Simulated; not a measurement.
# RuLuNaBeH3, a composed functional: a self-consistent calculation at fixed positions

Program: an electronic-structure code (development build), plane waves with its own PAW datasets. The cell is a stack of two films. It was generated, and needn't be a real material.

## Input

Lengths are in Å, energies in eV and positions fractional. Keys for the starting density, mixing and convergence are left out.

```yaml
crystal:
  lattice:
    - [3.333698, -0.020182, 0.009463]
    - [0.020182, -3.239606, 0.120318]
    - [0.021064, -0.267831, 7.457336]
  atoms:
    - { symbol: Ru, position: [0.978283, 0.077343, 0.348722], spin: 2.0 }
    - { symbol: Lu, position: [0.46627, 0.607042, 0.132838] }
    - { symbol: Na, position: [0.382228, 0.572206, 0.653307] }
    - { symbol: Be, position: [0.90853, 0.08878, 0.877689] }
    - { symbol: H, position: [0.867883, 0.562569, 0.865606] }
    - { symbol: H, position: [0.372342, 0.082105, 0.870691] }
    - { symbol: H, position: [0.916331, 0.091684, 0.652405] }
kpoints:
  mp_grid: { grid: [5, 6, 3], shift: [0.0, 0.5, 0.5] }
magnetization:
  spin_polarized: true
scf:
  occupations: { method: fermi_dirac }
hamiltonian:
  pseudopotentials: { kind: paw }
  xc:
    exchange: { pbe: { weight: 1.0, kappa: 0.729, mu: 0.1265 } }
    correlation: pbe
basis:
  ecutwfc: 420
```

## Result

- Free energy: -22021.3336 eV per cell, -3145.9048 eV per atom (its zero depends on the PAW datasets)
- Energy extrapolated to zero smearing: -22021.2904 eV per cell
- Valence electrons: 55
- k-points at the start of the run: 45
- Spin: collinear, with every site's spin moment under 0.01 μB

Electrons near each atom are the smooth valence density's integral over a sphere (radii in Å: Ru 1.40, Lu 1.40, Na 1.40, Be 1.31, H 0.66). The spheres may overlap, only waves up to 11 Å⁻¹ are summed, and the values aren't ionic charges.

| Atom | Electrons |
|---|---|
| Ru 1 | 14.92 |
| Lu 2 | 23.07 |
| Na 3 | 8.45 |
| Be 4 | 2.15 |
| H 5 | 0.68 |
| H 6 | 0.67 |
| H 7 | 0.62 |

Long-wave Fourier components of the smooth valence density, as its integral over the cell times exp(-iG·r), in electrons:

| h k l | d, Å | Re | Im |
|---|---|---|---|
| 0 0 1 | 7.442 | 4.10 | -19.0 |
| 0 0 2 | 3.721 | -8.63 | -13.5 |
| 1 0 0 | 3.333 | -11.2 | -6.29 |
| 0 1 0 | 3.233 | -9.93 | 8.50 |
| 1 0 1 | 3.048 | -12.5 | 0.84 |
| 0 1 1 | 3.048 | -8.15 | 6.96 |
| 1 0 -1 | 3.037 | -15.6 | -2.03 |
| 0 1 -1 | 2.889 | -12.6 | 8.93 |
| 0 1 2 | 2.534 | 16.1 | 23.1 |
| 1 0 2 | 2.489 | -7.72 | 27.4 |
| 0 0 3 | 2.481 | 0.68 | -8.69 |
| 1 0 -2 | 2.477 | 8.06 | -24.7 |
| 0 1 -2 | 2.357 | -13.9 | -22.6 |
| 1 1 0 | 2.335 | 25.1 | -7.74 |

This state isn't known to be the ground state.
